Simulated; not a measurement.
# Li4C4N4, r2SCAN: a self-consistent calculation at fixed positions

Program: an electronic-structure code (development build), plane waves with its own PAW datasets. The cell is a slab in vacuum. It was generated, and needn't be a real material.

## Input

Lengths are in Å, energies in eV and positions fractional. Keys for the starting density, mixing and convergence are left out.

```yaml
crystal:
  lattice:
    - [3.82419, 0.0, 0.0]
    - [0.172782, 6.275712, 0.0]
    - [0.0, 0.0, 20.984186]
  atoms:
    - { symbol: Li, position: [0.245871, 0.441807, 0.160268] }
    - { symbol: Li, position: [0.769341, 0.508954, 0.26719] }
    - { symbol: Li, position: [0.750959, 0.967586, 0.051346] }
    - { symbol: Li, position: [0.23207, 0.990217, 0.371427] }
    - { symbol: C, position: [0.25854, 0.25097, 0.0805] }
    - { symbol: C, position: [0.74277, 0.699413, 0.341823] }
    - { symbol: C, position: [0.75361, 0.742188, 0.131327] }
    - { symbol: C, position: [0.254592, 0.202439, 0.290705] }
    - { symbol: "N", position: [0.261493, 0.12689, 0.040128] }
    - { symbol: "N", position: [0.769782, 0.810534, 0.382456] }
    - { symbol: "N", position: [0.760595, 0.618874, 0.174001] }
    - { symbol: "N", position: [0.261581, 0.326165, 0.251119] }
kpoints:
  mp_grid: { grid: [5, 3, 1], shift: [0.0, 0.0, 0.0] }
magnetization:
  spin_polarized: false
scf:
  occupations: { method: fermi_dirac }
  lower_state_search: "off"
hamiltonian:
  pseudopotentials: { kind: paw }
  xc: r2scan
basis:
  ecutwfc: 500
```

## Result

- Free energy: -3369.1231 eV per cell, -280.7603 eV per atom (its zero depends on the PAW datasets)
- Energy extrapolated to zero smearing: -3369.1231 eV per cell
- Valence electrons: 48
- k-points at the start of the run: 8
- Spin: not polarised

Electrons near each atom are the smooth valence density's integral over a sphere (radii in Å: Li 1.40, C 1.06, N 1.02). The spheres may overlap, only waves up to 11 Å⁻¹ are summed, and the values aren't ionic charges.

| Atom | Electrons |
|---|---|
| Li 1 | 3.03 |
| Li 2 | 3.07 |
| Li 3 | 2.68 |
| Li 4 | 2.64 |
| C 5 | 4.60 |
| C 6 | 4.79 |
| C 7 | 4.43 |
| C 8 | 4.63 |
| N 9 | 5.39 |
| N 10 | 5.48 |
| N 11 | 5.33 |
| N 12 | 5.44 |

Long-wave Fourier components of the smooth valence density, as the integral over the cell of the density times exp(-iG·r), in electrons:

| h k l | d, Å | Re | Im |
|---|---|---|---|
| 0 0 1 | 20.984 | 8.40 | -34.4 |
| 0 0 2 | 10.492 | -8.01 | -3.95 |
| 0 0 3 | 6.995 | 6.77 | -7.10 |
| 0 1 0 | 6.276 | -0.83 | -0.08 |
| 0 1 1 | 6.013 | 1.06 | -1.74 |
| 0 1 -1 | 6.013 | -0.72 | -11.9 |
| 0 1 2 | 5.386 | 6.65 | 4.76 |
| 0 1 -2 | 5.386 | 16.1 | -5.09 |
| 0 0 4 | 5.246 | -5.38 | -8.40 |
| 0 1 3 | 4.671 | 16.6 | -13.4 |
| 0 1 -3 | 4.671 | 4.06 | 6.49 |
| 0 0 5 | 4.197 | 0.34 | -0.28 |
| 0 1 4 | 4.025 | -10.1 | -21.9 |
| 0 1 -4 | 4.025 | 6.34 | -6.30 |

This state isn't known to be the ground state.
